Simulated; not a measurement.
# TmPt3, PBE: a self-consistent calculation at fixed positions

Program: an electronic-structure code (development build), plane waves with its own PAW datasets. The cell is disordered. It was generated, and needn't be a real material.

## Input

Lengths are in Å, energies in eV and positions fractional. Keys for the starting density, mixing and convergence are left out.

```yaml
crystal:
  lattice:
    - [3.78777, 0.003255, 0.251437]
    - [0.01351, 4.478924, -0.565245]
    - [-0.672817, 0.228343, 4.056913]
  atoms:
    - { symbol: Tm, position: [0.765358, 0.670516, 0.88885] }
    - { symbol: Pt, position: [0.287134, 0.818723, 0.383108] }
    - { symbol: Pt, position: [0.321391, 0.188498, 0.92078] }
    - { symbol: Pt, position: [0.800869, 0.151946, 0.498516] }
kpoints:
  mp_grid: { grid: [5, 4, 5], shift: [0.0, 0.5, 0.5] }
magnetization:
  spin_polarized: false
scf:
  occupations: { method: fermi_dirac }
  lower_state_search: "off"
hamiltonian:
  pseudopotentials: { kind: paw }
  xc: pbe
basis:
  ecutwfc: 420
```

## Result

- Free energy: -50481.2461 eV per cell, -12620.3115 eV per atom (its zero depends on the PAW datasets)
- Energy extrapolated to zero smearing: -50481.0126 eV per cell
- Valence electrons: 77
- k-points at the start of the run: 50
- Spin: not polarised

Electrons near each atom are the smooth valence density's integral over a sphere (radii in Å: Tm 1.40, Pt 1.40). The spheres may overlap, only waves up to 11 Å⁻¹ are summed, and the values aren't ionic charges.

| Atom | Electrons |
|---|---|
| Tm 1 | 21.17 |
| Pt 2 | 17.32 |
| Pt 3 | 17.17 |
| Pt 4 | 17.34 |

Long-wave Fourier components of the smooth valence density, as its integral over the cell times exp(-iG·r), in electrons:

| h k l | d, Å | Re | Im |
|---|---|---|---|
| 0 1 0 | 4.503 | 10.4 | 4.77 |
| 0 0 1 | 4.089 | 2.31 | 9.04 |
| 1 0 0 | 3.778 | -2.86 | 5.64 |
| 0 1 -1 | 3.138 | -14.9 | 9.42 |
| 0 1 1 | 2.928 | -9.26 | -2.56 |
| 1 0 -1 | 2.921 | 7.81 | 0.68 |
| 1 -1 0 | 2.910 | 3.29 | -10.0 |
| 1 1 0 | 2.878 | -6.34 | -8.74 |
| 1 0 1 | 2.648 | -15.3 | 1.73 |
| 1 1 -1 | 2.498 | -30.9 | 15.0 |
| 1 -1 -1 | 2.406 | 17.9 | -32.5 |
| 1 -1 1 | 2.337 | 30.5 | -1.33 |
| 0 2 0 | 2.252 | -20.0 | -17.5 |
| 1 1 1 | 2.232 | -27.5 | -17.4 |

This state isn't known to be the ground state.
